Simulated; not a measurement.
# NaNbO3, PBE with spin-orbit coupling: a self-consistent calculation at fixed positions

Program: an electronic-structure code (development build), plane waves with its own PAW datasets. The cell is strained, with displaced atoms. It was generated, and needn't be a real material.

## Input

Lengths are in Å, energies in eV and positions fractional. Keys for the starting density, mixing and convergence are left out.

```yaml
crystal:
  lattice:
    - [3.865265, 0.006151, -0.022013]
    - [0.006151, 3.900671, -0.008225]
    - [-0.022013, -0.008225, 3.918369]
  atoms:
    - { symbol: Na, position: [0.010318, 0.998376, 0.009835] }
    - { symbol: Nb, position: [0.503311, 0.499779, 0.499528], spin: 1, spin_axis: [-0.00562, -0.0021, 0.99998] }
    - { symbol: O, position: [0.489282, 0.503956, 0.991803] }
    - { symbol: O, position: [0.998199, 0.50075, 0.487665] }
    - { symbol: O, position: [0.500066, 0.997535, 0.520086] }
kpoints:
  mp_grid: { grid: [5, 5, 5], shift: [0.5, 0.0, 0.5] }
magnetization:
  noncollinear: true
  spin_orbit: true
scf:
  occupations: { method: fermi_dirac }
hamiltonian:
  pseudopotentials: { kind: paw_fr }
  xc: pbe
basis:
  ecutwfc: 420
```

## Result

- Free energy: -7746.8630 eV per cell, -1549.3726 eV per atom (its zero depends on the PAW datasets)
- Energy extrapolated to zero smearing: -7746.8630 eV per cell
- Valence electrons: 40
- k-points at the start of the run: 125
- Spin: spinor wavefunctions, with every site's spin moment under 0.01 μB

Electrons near each atom are the smooth valence density's integral over a sphere (radii in Å: Na 1.40, Nb 1.40, O 0.95). The spheres may overlap, only waves up to 11 Å⁻¹ are summed, and the values aren't ionic charges.

| Atom | Electrons |
|---|---|
| Na 1 | 8.23 |
| Nb 2 | 12.35 |
| O 3 | 5.79 |
| O 4 | 5.82 |
| O 5 | 5.80 |

Long-wave Fourier components of the smooth valence density, as the integral over the cell of the density times exp(-iG·r), in electrons:

| h k l | d, Å | Re | Im |
|---|---|---|---|
| 0 0 1 | 3.918 | -6.19 | 0.05 |
| 0 1 0 | 3.901 | -6.20 | 0.30 |
| 1 0 0 | 3.865 | -6.16 | -0.58 |
| 0 1 -1 | 2.770 | 8.20 | -0.17 |
| 1 0 -1 | 2.767 | 8.14 | 0.59 |
| 0 1 1 | 2.759 | 8.16 | 0.36 |
| 1 1 0 | 2.750 | 8.11 | -0.39 |
| 1 -1 0 | 2.741 | 8.07 | -0.23 |
| 1 0 1 | 2.736 | 8.06 | -2.35 |
| 1 1 -1 | 2.263 | 11.8 | 0.36 |
| 1 -1 -1 | 2.252 | 11.8 | 0.35 |
| 1 -1 1 | 2.241 | 11.6 | -0.36 |
| 1 1 1 | 2.239 | 11.6 | -0.35 |
| 0 0 2 | 1.959 | 17.6 | -0.59 |

This state isn't known to be the ground state.
